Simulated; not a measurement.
# K3Yb3Ag3, r2SCAN: a self-consistent calculation at fixed positions

Program: an electronic-structure code (development build), plane waves with its own PAW datasets. The cell is a known structure type with other elements put in, then strained and with its atoms displaced. It was generated, and needn't be a real material.

## Input

Lengths are in Å, energies in eV and positions fractional. Keys for the starting density, mixing and convergence are left out.

```yaml
crystal:
  lattice:
    - [7.702555, -0.004603, 0.07505]
    - [-3.855264, 7.110641, -0.004588]
    - [0.044043, 0.02232, 4.591957]
  atoms:
    - { symbol: K, position: [0.979469, 0.982564, 0.030967] }
    - { symbol: Yb, position: [0.592687, 0.02216, 0.999582] }
    - { symbol: Yb, position: [0.46566, 0.455994, 0.040182] }
    - { symbol: Yb, position: [0.973152, 0.563047, 0.976911] }
    - { symbol: K, position: [0.326716, 0.660815, 0.49337] }
    - { symbol: K, position: [0.677435, 0.334819, 0.489106] }
    - { symbol: Ag, position: [0.245423, 0.022459, 0.515832] }
    - { symbol: Ag, position: [0.704533, 0.724736, 0.503426] }
    - { symbol: Ag, position: [0.96397, 0.239056, 0.497564] }
kpoints:
  mp_grid: { grid: [3, 3, 4], shift: [0.5, 0.5, 0.0] }
magnetization:
  spin_polarized: false
scf:
  occupations: { method: fermi_dirac }
  lower_state_search: standard
hamiltonian:
  pseudopotentials: { kind: paw }
  xc: r2scan
basis:
  ecutwfc: 500
```

## Result

- Free energy: -68852.0271 eV per cell, -7650.2252 eV per atom (its zero depends on the PAW datasets)
- Energy extrapolated to zero smearing: -68851.8964 eV per cell
- Valence electrons: 156
- k-points at the start of the run: 19
- Spin: not polarised

Electrons near each atom are the smooth valence density's integral over a sphere (radii in Å: K 1.40, Yb 1.40, Ag 1.40). The spheres may overlap, only waves up to 11 Å⁻¹ are summed, and the values aren't ionic charges.

| Atom | Electrons |
|---|---|
| K 1 | 7.97 |
| Yb 2 | 21.99 |
| Yb 3 | 22.02 |
| Yb 4 | 22.01 |
| K 5 | 8.01 |
| K 6 | 8.11 |
| Ag 7 | 18.01 |
| Ag 8 | 18.12 |
| Ag 9 | 18.07 |

Long-wave Fourier components of the smooth valence density, as its integral over the cell times exp(-iG·r), in electrons:

| h k l | d, Å | Re | Im |
|---|---|---|---|
| 0 1 0 | 7.108 | -4.21 | -2.51 |
| 1 -1 0 | 6.775 | 0.73 | -1.07 |
| 1 0 0 | 6.768 | -4.80 | 15.4 |
| 0 0 1 | 4.591 | 4.52 | -2.40 |
| 1 -2 0 | 4.038 | -17.4 | -4.40 |
| 1 1 0 | 4.034 | -8.41 | -8.79 |
| 0 1 1 | 3.873 | -19.6 | 5.12 |
| 2 -1 0 | 3.851 | -30.4 | -6.44 |
| 0 1 -1 | 3.840 | -14.3 | -0.11 |
| 1 0 1 | 3.838 | -14.2 | 13.5 |
| 1 -1 1 | 3.823 | -14.2 | -12.2 |
| 1 -1 -1 | 3.779 | -19.4 | 2.16 |
| 1 0 -1 | 3.762 | -14.2 | 1.42 |
| 0 2 0 | 3.554 | 31.6 | -17.5 |

This state isn't known to be the ground state.
